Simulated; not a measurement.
# BrIMn2O4, r2SCAN: a self-consistent calculation at fixed positions

Program: an electronic-structure code (development build), plane waves with its own PAW datasets. The cell is a known structure type with other elements put in, at an estimated volume. It was generated, and needn't be a real material.

## Input

Lengths are in Å, energies in eV and positions fractional. Keys for the starting density, mixing and convergence are left out.

```yaml
crystal:
  lattice:
    - [3.658416, 0.0, 0.0]
    - [0.0, 3.658416, 0.0]
    - [0.0, 0.0, 8.605946]
  atoms:
    - { symbol: Br, position: [0.0, 0.0, 0.5] }
    - { symbol: I, position: [0.0, 0.0, 0.0] }
    - { symbol: Mn, position: [0.5, 0.5, 0.7256] }
    - { symbol: Mn, position: [0.5, 0.5, 0.2744] }
    - { symbol: O, position: [0.5, 0.0, 0.841] }
    - { symbol: O, position: [0.0, 0.5, 0.841] }
    - { symbol: O, position: [0.5, 0.0, 0.159] }
    - { symbol: O, position: [0.0, 0.5, 0.159] }
kpoints:
  mp_grid: { grid: [5, 5, 2], shift: [0.5, 0.5, 0.0] }
magnetization:
  spin_polarized: false
scf:
  occupations: { method: fermi_dirac, width: 0.137 }
  lower_state_search: "off"
hamiltonian:
  pseudopotentials: { kind: paw }
  xc: r2scan
basis:
  ecutwfc: 500
```

## Result

- Free energy: -20392.4996 eV per cell, -2549.0624 eV per atom (its zero depends on the PAW datasets)
- Energy extrapolated to zero smearing: -20392.2380 eV per cell
- Valence electrons: 78
- k-points at the start of the run: 12
- Spin: not polarised

Electrons near each atom are the smooth valence density's integral over a sphere (radii in Å: Br 1.40, I 1.40, Mn 1.40, O 0.95). The spheres may overlap, only waves up to 11 Å⁻¹ are summed, and the values aren't ionic charges.

| Atom | Electrons |
|---|---|
| Br 1 | 6.03 |
| I 2 | 14.85 |
| Mn 3 | 14.26 |
| Mn 4 | 14.26 |
| O 5 | 5.64 |
| O 6 | 5.64 |
| O 7 | 5.64 |
| O 8 | 5.64 |

Long-wave Fourier components of the smooth valence density, as its integral over the cell times exp(-iG·r), in electrons:

| h k l | d, Å | Re | Im |
|---|---|---|---|
| 0 0 1 | 8.606 | 17.5 | 0.00 |
| 0 0 2 | 4.303 | -14.9 | 0.00 |
| 0 1 0 | 3.658 | -7.53 | 0.00 |
| 1 0 0 | 3.658 | -7.53 | 0.00 |
| 0 1 1 | 3.367 | 10.6 | 0.00 |
| 0 1 -1 | 3.367 | 10.6 | 0.00 |
| 1 0 1 | 3.367 | 10.6 | 0.00 |
| 1 0 -1 | 3.367 | 10.6 | 0.00 |
| 0 0 3 | 2.869 | -1.56 | 0.00 |
| 0 1 2 | 2.787 | 30.6 | 0.00 |
| 0 1 -2 | 2.787 | 30.6 | 0.00 |
| 1 0 2 | 2.787 | 30.6 | 0.00 |
| 1 0 -2 | 2.787 | 30.6 | 0.00 |
| 1 1 0 | 2.587 | 13.6 | 0.00 |

This state isn't known to be the ground state.
